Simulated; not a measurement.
# Mn2Fe2O6, PBE +U: a self-consistent calculation at fixed positions

Program: an electronic-structure code (development build), plane waves with its own PAW datasets. The cell is a known structure type with other elements put in, at an estimated volume. It was generated, and needn't be a real material.

## Input

Lengths are in Å, energies in eV and positions fractional. Keys for the starting density, mixing and convergence are left out.

```yaml
crystal:
  lattice:
    - [4.98235616, 0.0, 0.0]
    - [-2.49117858, 4.31484875, 0.0]
    - [0.0, -2.87656254, 4.61710995]
  atoms:
    - { symbol: Mn, position: [0.3602, 0.7204, 0.0806] }
    - { symbol: Mn, position: [0.6398, 0.2796, 0.9194] }
    - { symbol: Fe, position: [0.1478, 0.2956, 0.4434] }
    - { symbol: Fe, position: [0.8522, 0.7044, 0.5566] }
    - { symbol: O, position: [0.5626, 0.5144, 0.7278] }
    - { symbol: O, position: [0.2134, 0.776, 0.7278] }
    - { symbol: O, position: [0.9518, 0.1652, 0.7278] }
    - { symbol: O, position: [0.4374, 0.4856, 0.2722] }
    - { symbol: O, position: [0.7866, 0.224, 0.2722] }
    - { symbol: O, position: [0.0482, 0.8348, 0.2722] }
kpoints:
  mp_grid: { grid: [5, 5, 4], shift: [0.0, 0.0, 0.0] }
magnetization:
  spin_polarized: true
scf:
  occupations: { method: tetrahedron }
hamiltonian:
  pseudopotentials: { kind: paw }
  xc: pbe
  hubbard:
    projectors: all-electron-ortho-atomic
    sites:
      - { species: Fe, l: d, u_eff: 3.45 }
      - { species: Mn, l: d, u_eff: 6.59 }
basis:
  ecutwfc: 420
```

## Result

- Free energy: -20153.3537 eV per cell, -2015.3354 eV per atom (its zero depends on the PAW datasets)
- Valence electrons: 98
- k-points at the start of the run: 51
- Spin: collinear
- Total spin moment of the cell: about -2.0 μB

Electrons near each atom are the smooth valence density's integral over a sphere (radii in Å: Mn 1.40, Fe 1.40, O 0.95). The spheres may overlap, only waves up to 11 Å⁻¹ are summed, and the values aren't ionic charges. The spin moments are the program's own, from other spheres that don't overlap.

| Atom | Electrons | Spin moment, μB |
|---|---|---|
| Mn 1 | 14.40 | -4.05 |
| Mn 2 | 14.40 | -4.05 |
| Fe 3 | 16.95 | 3.11 |
| Fe 4 | 16.95 | 3.11 |
| O 5 | 5.75 | 0.06 |
| O 6 | 5.75 | 0.06 |
| O 7 | 5.75 | 0.06 |
| O 8 | 5.75 | 0.06 |
| O 9 | 5.75 | 0.06 |
| O 10 | 5.75 | 0.06 |

Long-wave Fourier components of the smooth valence density, as the integral over the cell of the density times exp(-iG·r), in electrons:

| h k l | d, Å | Re | Im |
|---|---|---|---|
| 0 0 1 | 4.617 | -7.82 | 0.00 |
| 1 0 0 | 4.120 | 2.86 | 0.00 |
| 1 -1 0 | 4.120 | 2.86 | 0.00 |
| 0 1 -1 | 4.120 | 2.86 | 0.00 |
| 0 1 0 | 3.662 | -14.4 | 0.00 |
| 1 0 -1 | 3.662 | -14.4 | 0.00 |
| 1 -1 1 | 3.662 | -14.4 | 0.00 |
| 0 1 -2 | 2.701 | -33.6 | 0.00 |
| 1 0 1 | 2.701 | -33.6 | 0.00 |
| 1 -1 -1 | 2.701 | -33.6 | 0.00 |
| 2 -1 0 | 2.491 | 27.1 | 0.00 |
| 1 1 -1 | 2.491 | 27.1 | 0.00 |
| 1 -2 1 | 2.491 | 27.1 | 0.00 |
| 0 1 1 | 2.331 | 2.93 | 0.00 |

This state isn't known to be the ground state.
